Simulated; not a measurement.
# Ag2Pt2F8, PBEsol with spin-orbit coupling: a self-consistent calculation at fixed positions

Program: an electronic-structure code (development build), plane waves with its own PAW datasets. The cell is a known structure type with other elements put in, then strained and with its atoms displaced. It was generated, and needn't be a real material.

## Input

Lengths are in Å, energies in eV and positions fractional. Keys for the starting density, mixing and convergence are left out.

```yaml
crystal:
  lattice:
    - [0.00538, 5.389516, 0.002025]
    - [5.452854, 0.00538, 0.023174]
    - [2.70722, 2.695534, -5.063169]
  atoms:
    - { symbol: Ag, position: [0.504539, 0.999441, 0.017167] }
    - { symbol: Ag, position: [0.999932, 0.50496, 0.012905] }
    - { symbol: Pt, position: [0.265114, 0.21154, 0.523038] }
    - { symbol: Pt, position: [0.740073, 0.750992, 0.505367] }
    - { symbol: F, position: [0.780342, 0.2602, 0.783844] }
    - { symbol: F, position: [0.27033, 0.460229, 0.745837] }
    - { symbol: F, position: [0.470563, 0.966224, 0.760232] }
    - { symbol: F, position: [0.941756, 0.776012, 0.750649] }
    - { symbol: F, position: [0.72888, 0.548374, 0.21974] }
    - { symbol: F, position: [0.212565, 0.752526, 0.271826] }
    - { symbol: F, position: [0.038977, 0.264157, 0.22943] }
    - { symbol: F, position: [0.538802, 0.042824, 0.238269] }
kpoints:
  mp_grid: { grid: [4, 4, 4], shift: [0.5, 0.0, 0.5] }
magnetization:
  noncollinear: true
  spin_orbit: true
scf:
  occupations: { method: cold, width: 0.0579 }
hamiltonian:
  pseudopotentials: { kind: paw_fr }
  xc: pbesol
basis:
  ecutwfc: 420
```

## Result

- Free energy: -46261.1409 eV per cell, -3855.0951 eV per atom (its zero depends on the PAW datasets)
- Energy extrapolated to zero smearing: -46261.1412 eV per cell
- Valence electrons: 130
- k-points at the start of the run: 32
- Spin: spinor wavefunctions, with every site's spin moment under 0.01 μB

Electrons near each atom are the smooth valence density's integral over a sphere (radii in Å: Ag 1.40, Pt 1.40, F 0.96). The spheres may overlap, only waves up to 11 Å⁻¹ are summed, and the values aren't ionic charges.

| Atom | Electrons |
|---|---|
| Ag 1 | 21.27 |
| Ag 2 | 21.50 |
| Pt 3 | 16.55 |
| Pt 4 | 16.53 |
| F 5 | 6.90 |
| F 6 | 6.75 |
| F 7 | 6.78 |
| F 8 | 6.74 |
| F 9 | 7.02 |
| F 10 | 6.85 |
| F 11 | 7.14 |
| F 12 | 7.02 |

Long-wave Fourier components of the smooth valence density, as its integral over the cell times exp(-iG·r), in electrons:

| h k l | d, Å | Re | Im |
|---|---|---|---|
| 0 0 1 | 5.076 | 5.56 | -0.22 |
| 0 1 0 | 4.821 | 3.83 | 0.91 |
| 0 1 1 | 4.787 | -1.85 | -1.58 |
| 1 0 0 | 4.762 | -1.51 | 1.64 |
| 1 0 1 | 4.759 | 2.93 | 3.26 |
| 1 1 1 | 3.837 | -18.4 | 1.97 |
| 1 -1 0 | 3.829 | -18.4 | -3.21 |
| 1 1 0 | 3.071 | -50.8 | -0.91 |
| 1 -1 1 | 3.065 | -48.8 | 8.62 |
| 1 1 2 | 3.051 | -44.6 | 10.4 |
| 1 -1 -1 | 3.049 | -45.3 | -3.04 |
| 0 1 -1 | 2.886 | -4.30 | -3.01 |
| 1 0 -1 | 2.867 | 1.11 | 3.28 |
| 1 0 2 | 2.865 | -3.25 | 1.25 |

A later search on this cell and these settings reached a lower state, so the state above isn't the ground state.
